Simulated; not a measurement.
# Cl4Br7I, PBE: a self-consistent calculation at fixed positions

Program: an electronic-structure code (development build), plane waves with its own PAW datasets. The cell is a crystal's, with a point defect. It was generated, and needn't be a real material.

## Input

Lengths are in Å, energies in eV and positions fractional. Keys for the starting density, mixing and convergence are left out.

```yaml
crystal:
  lattice:
    - [6.784356, 0.000425, 0.003383]
    - [0.000471, 7.51274, 0.000591]
    - [0.00395, 0.000622, 7.924175]
  atoms:
    - { symbol: Cl, position: [0.02442, 0.989074, 0.981406] }
    - { symbol: Cl, position: [0.978513, 0.999984, 0.520899] }
    - { symbol: Cl, position: [0.536727, 0.462184, 0.266718] }
    - { symbol: Cl, position: [0.503823, 0.52572, 0.763119] }
    - { symbol: Br, position: [0.288425, 0.380844, 0.01586] }
    - { symbol: Br, position: [0.278669, 0.37693, 0.535773] }
    - { symbol: Br, position: [0.736106, 0.669544, 0.005806] }
    - { symbol: Br, position: [0.750532, 0.627113, 0.491615] }
    - { symbol: I, position: [0.773862, 0.147532, 0.248666] }
    - { symbol: Br, position: [0.750205, 0.144112, 0.746051] }
    - { symbol: Br, position: [0.221707, 0.86485, 0.252676] }
    - { symbol: Br, position: [0.245091, 0.866813, 0.754781] }
kpoints:
  mp_grid: { grid: [3, 3, 3], shift: [0.0, 0.0, 0.5] }
magnetization:
  spin_polarized: false
scf:
  occupations: { method: fermi_dirac }
  lower_state_search: "off"
hamiltonian:
  pseudopotentials: { kind: paw }
  xc: pbe
basis:
  ecutwfc: 420
```

## Result

- Free energy: -31307.4265 eV per cell, -2608.9522 eV per atom (its zero depends on the PAW datasets)
- Energy extrapolated to zero smearing: -31307.2065 eV per cell
- Valence electrons: 94
- k-points at the start of the run: 14
- Spin: not polarised

Electrons near each atom are the smooth valence density's integral over a sphere (radii in Å: Cl 1.28, Br 1.40, I 1.40). The spheres may overlap, only waves up to 11 Å⁻¹ are summed, and the values aren't ionic charges.

| Atom | Electrons |
|---|---|
| Cl 1 | 5.98 |
| Cl 2 | 5.97 |
| Cl 3 | 5.97 |
| Cl 4 | 5.94 |
| Br 5 | 5.83 |
| Br 6 | 5.84 |
| Br 7 | 5.83 |
| Br 8 | 5.83 |
| I 9 | 14.87 |
| Br 10 | 5.83 |
| Br 11 | 5.83 |
| Br 12 | 5.84 |

Long-wave Fourier components of the smooth valence density, as its integral over the cell times exp(-iG·r), in electrons:

| h k l | d, Å | Re | Im |
|---|---|---|---|
| 0 0 1 | 7.924 | 0.08 | -7.60 |
| 0 1 0 | 7.513 | 5.30 | -6.72 |
| 1 0 0 | 6.784 | 0.59 | 10.7 |
| 0 1 1 | 5.452 | -7.25 | -2.47 |
| 0 1 -1 | 5.452 | 9.48 | 5.63 |
| 1 0 1 | 5.156 | 10.0 | -3.43 |
| 1 0 -1 | 5.151 | -11.4 | -0.07 |
| 1 1 0 | 5.035 | 32.1 | 5.27 |
| 1 -1 0 | 5.035 | 16.6 | 3.42 |
| 1 1 1 | 4.252 | 3.72 | -7.44 |
| 1 -1 1 | 4.251 | 3.49 | 6.55 |
| 1 -1 -1 | 4.248 | -1.67 | -6.97 |
| 1 1 -1 | 4.248 | -4.30 | 6.69 |
| 0 0 2 | 3.962 | -8.65 | -0.94 |

This state isn't known to be the ground state.
